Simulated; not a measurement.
# IrMn3N, a composed functional: a self-consistent calculation at fixed positions

Program: an electronic-structure code (development build), plane waves with its own PAW datasets. The cell is a known structure type with other elements put in, then strained and with its atoms displaced. It was generated, and needn't be a real material.

## Input

Lengths are in Å, energies in eV and positions fractional. Keys for the starting density, mixing and convergence are left out.

```yaml
crystal:
  lattice:
    - [4.162469, 0.013838, 0.003691]
    - [0.013838, 4.014073, 0.071098]
    - [0.003691, 0.071098, 4.018106]
  atoms:
    - { symbol: Ir, position: [0.955789, 0.034935, 0.986314], spin: 1.0 }
    - { symbol: Mn, position: [0.008897, 0.516628, 0.501901], spin: 4.5 }
    - { symbol: Mn, position: [0.513993, 0.051926, 0.487905], spin: 4.5 }
    - { symbol: Mn, position: [0.513649, 0.502942, 0.99135], spin: 4.5 }
    - { symbol: "N", position: [0.47824, 0.51887, 0.463838] }
kpoints:
  mp_grid: { grid: [3, 3, 3], shift: [0, 0, 0] }
magnetization:
  spin_polarized: true
scf:
  occupations: { method: gaussian, width: 0.1318 }
  lower_state_search: full
hamiltonian:
  pseudopotentials: { kind: paw }
  xc:
    exchange: pbe
    correlation: pbe
    exx: { coeff: 0.188, omega: 0.285 }
basis:
  ecutwfc: 420
```

## Result

The hybrid ran on the mesh above. Its free energy and density were then corrected to a 4×5×5 mesh, by adding the change that a PBE run showed between the two meshes.

- Free energy: -24015.7131 eV per cell, -4803.1426 eV per atom (its zero depends on the PAW datasets)
- Valence electrons: 67
- k-points at the start of the run: 14
- Spin: collinear
- Total spin moment of the cell: about 3.6 μB

Electrons near each atom are the smooth valence density's integral over a sphere (radii in Å: Ir 1.40, Mn 1.40, N 1.02). The spheres may overlap, only waves up to 11 Å⁻¹ are summed, and the values aren't ionic charges. The spin moments are the program's own, from other spheres that don't overlap.

| Atom | Electrons | Spin moment, μB |
|---|---|---|
| Ir 1 | 15.92 | 0.18 |
| Mn 2 | 14.45 | -3.40 |
| Mn 3 | 14.67 | 3.27 |
| Mn 4 | 14.64 | 3.31 |
| N 5 | 5.11 | -0.02 |

Long-wave Fourier components of the smooth valence density, as its integral over the cell times exp(-iG·r), in electrons:

| h k l | d, Å | Re | Im |
|---|---|---|---|
| 1 0 0 | 4.162 | -3.80 | 4.42 |
| 0 0 1 | 4.016 | -3.30 | 0.07 |
| 0 1 0 | 4.012 | -4.22 | -4.67 |
| 1 1 0 | 2.898 | 3.72 | 5.30 |
| 1 0 1 | 2.893 | 1.94 | 5.56 |
| 0 1 1 | 2.890 | 2.94 | 0.07 |
| 1 0 -1 | 2.888 | 2.55 | 1.75 |
| 1 -1 0 | 2.879 | 1.73 | 1.88 |
| 0 1 -1 | 2.789 | 2.72 | -0.22 |
| 1 1 1 | 2.381 | 30.5 | -4.48 |
| 1 -1 -1 | 2.367 | 30.1 | 3.79 |
| 1 1 -1 | 2.321 | 29.2 | -6.35 |
| 1 -1 1 | 2.313 | 29.0 | 5.59 |
| 2 0 0 | 2.081 | 30.4 | 0.23 |

This state isn't known to be the ground state.
